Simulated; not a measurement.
# BiSe3Sn2Li2Ce2, PBE: a self-consistent calculation at fixed positions

Program: an electronic-structure code (development build), plane waves with its own PAW datasets. The cell is a stack of two films. It was generated, and needn't be a real material.

## Input

Lengths are in Å, energies in eV and positions fractional. Keys for the starting density, mixing and convergence are left out.

```yaml
crystal:
  lattice:
    - [4.901012, 0.059153, -0.016141]
    - [2.399278, -4.290538, -0.035292]
    - [-0.040863, 0.079579, 12.412037]
  atoms:
    - { symbol: Bi, position: [0.612099, 0.963397, 0.287181] }
    - { symbol: Se, position: [0.9458, 0.289504, 0.122034] }
    - { symbol: Se, position: [0.634819, 0.950442, 0.043242] }
    - { symbol: Se, position: [0.285085, 0.630295, 0.206322] }
    - { symbol: Sn, position: [0.059765, 0.446882, 0.622558] }
    - { symbol: Sn, position: [0.396883, 0.787437, 0.941175] }
    - { symbol: Li, position: [0.063165, 0.461223, 0.37956] }
    - { symbol: Li, position: [0.390267, 0.79439, 0.700111] }
    - { symbol: Ce, position: [0.391489, 0.788298, 0.46041] }
    - { symbol: Ce, position: [0.726746, 0.129164, 0.784549] }
kpoints:
  mp_grid: { grid: [4, 4, 2], shift: [0.0, 0.0, 0.0] }
magnetization:
  spin_polarized: false
scf:
  occupations: { method: fermi_dirac }
  lower_state_search: "off"
hamiltonian:
  pseudopotentials: { kind: paw }
  xc: pbe
basis:
  ecutwfc: 420
```

## Result

- Free energy: -54410.5708 eV per cell, -5441.0571 eV per atom (its zero depends on the PAW datasets)
- Energy extrapolated to zero smearing: -54410.2008 eV per cell
- Valence electrons: 121
- k-points at the start of the run: 20
- Spin: not polarised

Electrons near each atom are the smooth valence density's integral over a sphere (radii in Å: Bi 1.40, Se 1.40, Sn 1.40, Li 1.40, Ce 1.40). The spheres may overlap, only waves up to 11 Å⁻¹ are summed, and the values aren't ionic charges.

| Atom | Electrons |
|---|---|
| Bi 1 | 12.95 |
| Se 2 | 14.76 |
| Se 3 | 15.32 |
| Se 4 | 14.83 |
| Sn 5 | 12.25 |
| Sn 6 | 12.58 |
| Li 7 | 2.87 |
| Li 8 | 2.80 |
| Ce 9 | 9.40 |
| Ce 10 | 9.25 |

Long-wave Fourier components of the smooth valence density, as its integral over the cell times exp(-iG·r), in electrons:

| h k l | d, Å | Re | Im |
|---|---|---|---|
| 0 0 1 | 12.411 | 18.6 | -20.7 |
| 0 0 2 | 6.205 | -3.57 | -18.4 |
| 0 1 0 | 4.319 | 8.30 | 13.4 |
| 1 0 0 | 4.306 | -12.2 | -1.58 |
| 1 1 0 | 4.219 | -8.52 | -6.46 |
| 0 0 3 | 4.137 | 3.03 | 1.32 |
| 0 1 -1 | 4.095 | 8.01 | 2.79 |
| 1 0 1 | 4.069 | -10.7 | 16.2 |
| 1 0 -1 | 4.068 | -6.70 | 5.62 |
| 0 1 1 | 4.063 | 21.1 | -1.49 |
| 1 1 -1 | 4.009 | 3.64 | -4.15 |
| 1 1 1 | 3.980 | 8.02 | -3.24 |
| 0 1 -2 | 3.566 | 21.6 | -8.70 |
| 1 0 2 | 3.539 | -5.23 | -21.6 |

This state isn't known to be the ground state.
